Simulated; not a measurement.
# Li3LaPb2, a composed functional: a self-consistent calculation at fixed positions

Program: an electronic-structure code (development build), plane waves with its own PAW datasets. The cell is a known structure type with other elements put in, at an estimated volume. It was generated, and needn't be a real material.

## Input

Lengths are in Å, energies in eV and positions fractional. Keys for the starting density, mixing and convergence are left out.

```yaml
crystal:
  lattice:
    - [4.713897, 0.0, 0.0]
    - [-2.356949, 4.082359, 0.0]
    - [0.0, 0.0, 7.563795]
  atoms:
    - { symbol: Li, position: [0.3333, 0.6667, 0.646] }
    - { symbol: Li, position: [0.6667, 0.3333, 0.354] }
    - { symbol: Li, position: [0.0, 0.0, 0.5] }
    - { symbol: La, position: [0.0, 0.0, 0.0] }
    - { symbol: Pb, position: [0.3333, 0.6667, 0.25575] }
    - { symbol: Pb, position: [0.6667, 0.3333, 0.74425] }
kpoints:
  mp_grid: { grid: [3, 3, 1], shift: [0, 0, 0] }
magnetization:
  spin_polarized: false
scf:
  occupations: { method: gaussian, width: 0.0318 }
hamiltonian:
  pseudopotentials: { kind: paw }
  xc:
    exchange: pbe
    correlation: pbe
    exx: { coeff: 0.268, omega: 0.295 }
basis:
  ecutwfc: 420
```

## Result

The hybrid ran on the mesh above. Its free energy and density were then corrected to a 5×5×3 mesh, by adding the change that a PBE run showed between the two meshes.

- Free energy: -30692.6925 eV per cell, -5115.4487 eV per atom (its zero depends on the PAW datasets)
- Valence electrons: 48
- k-points at the start of the run: 4
- Spin: not polarised

Electrons near each atom are the smooth valence density's integral over a sphere (radii in Å: Li 1.40, La 1.40, Pb 1.40). The spheres may overlap, only waves up to 11 Å⁻¹ are summed, and the values aren't ionic charges.

| Atom | Electrons |
|---|---|
| Li 1 | 2.71 |
| Li 2 | 2.71 |
| Li 3 | 2.51 |
| La 4 | 8.13 |
| Pb 5 | 12.15 |
| Pb 6 | 12.15 |

Long-wave Fourier components of the smooth valence density, as its integral over the cell times exp(-iG·r), in electrons:

| h k l | d, Å | Re | Im |
|---|---|---|---|
| 0 0 1 | 7.564 | 2.23 | 0.00 |
| 0 1 0 | 4.082 | -3.76 | 0.00 |
| 1 0 0 | 4.082 | -3.76 | 0.00 |
| 1 -1 0 | 4.082 | -3.78 | 0.00 |
| 0 0 2 | 3.782 | -12.3 | 0.00 |
| 0 1 1 | 3.592 | 17.2 | 0.00 |
| 0 1 -1 | 3.592 | -7.87 | 0.00 |
| 1 0 1 | 3.592 | -7.87 | 0.00 |
| 1 0 -1 | 3.592 | 17.2 | 0.00 |
| 1 -1 1 | 3.592 | 17.2 | 0.00 |
| 1 -1 -1 | 3.592 | -7.86 | 0.00 |
| 0 1 2 | 2.774 | 14.6 | 0.00 |
| 0 1 -2 | 2.774 | 10.3 | 0.00 |
| 1 0 2 | 2.774 | 10.3 | 0.00 |

This state isn't known to be the ground state.
